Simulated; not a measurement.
# Pt2Ba2, HSE06 with spin-orbit coupling: a self-consistent calculation at fixed positions

Program: an electronic-structure code (development build), plane waves with its own PAW datasets. The cell is strained, with displaced atoms. It was generated, and needn't be a real material.

## Input

Lengths are in Å, energies in eV and positions fractional. Keys for the starting density, mixing and convergence are left out.

```yaml
crystal:
  lattice:
    - [2.5812, 4.508566, 0.002966]
    - [-2.571903, 4.503199, 0.001792]
    - [0.001258, 0.002944, 5.488505]
  atoms:
    - { symbol: Pt, position: [0.018894, 0.981993, 0.992671] }
    - { symbol: Pt, position: [0.951009, 0.048614, 0.437401] }
    - { symbol: Ba, position: [0.313015, 0.326645, 0.281171] }
    - { symbol: Ba, position: [0.639441, 0.691498, 0.734378] }
kpoints:
  mp_grid: { grid: [2, 2, 2], shift: [0, 0, 0] }
magnetization:
  noncollinear: true
  spin_orbit: true
scf:
  occupations: { method: fermi_dirac }
hamiltonian:
  pseudopotentials: { kind: paw_fr }
  xc: hse06
basis:
  ecutwfc: 420
```

## Result

The hybrid ran on the mesh above. Its free energy and density were then corrected to a 4×4×4 mesh, by adding the change that a PBE run showed between the two meshes.

- Free energy: -36982.0395 eV per cell, -9245.5099 eV per atom (its zero depends on the PAW datasets)
- Valence electrons: 56
- k-points at the start of the run: 8
- Spin: spinor wavefunctions, with every site's spin moment under 0.01 μB

Electrons near each atom are the smooth valence density's integral over a sphere (radii in Å: Pt 1.40, Ba 1.40). The spheres may overlap, only waves up to 11 Å⁻¹ are summed, and the values aren't ionic charges.

| Atom | Electrons |
|---|---|
| Pt 1 | 17.01 |
| Pt 2 | 17.08 |
| Ba 3 | 7.41 |
| Ba 4 | 7.37 |

Long-wave Fourier components of the smooth valence density, as the integral over the cell of the density times exp(-iG·r), in electrons:

| h k l | d, Å | Re | Im |
|---|---|---|---|
| 0 0 1 | 5.489 | -0.84 | -5.08 |
| 1 1 0 | 4.506 | 22.3 | -0.65 |
| 1 0 0 | 4.477 | 22.0 | 1.73 |
| 0 1 0 | 4.469 | 23.2 | -2.45 |
| 1 1 1 | 3.484 | 8.77 | -3.91 |
| 1 1 -1 | 3.481 | -5.42 | 3.15 |
| 1 0 1 | 3.471 | -3.79 | -9.54 |
| 1 0 -1 | 3.468 | 7.70 | 0.51 |
| 0 1 1 | 3.466 | -7.36 | 1.73 |
| 0 1 -1 | 3.465 | 11.2 | 8.69 |
| 0 0 2 | 2.744 | 11.4 | 8.48 |
| 2 1 0 | 2.598 | 22.8 | 2.85 |
| 1 2 0 | 2.593 | 22.9 | -1.61 |
| 1 -1 0 | 2.576 | 21.2 | 4.16 |

This state isn't known to be the ground state.
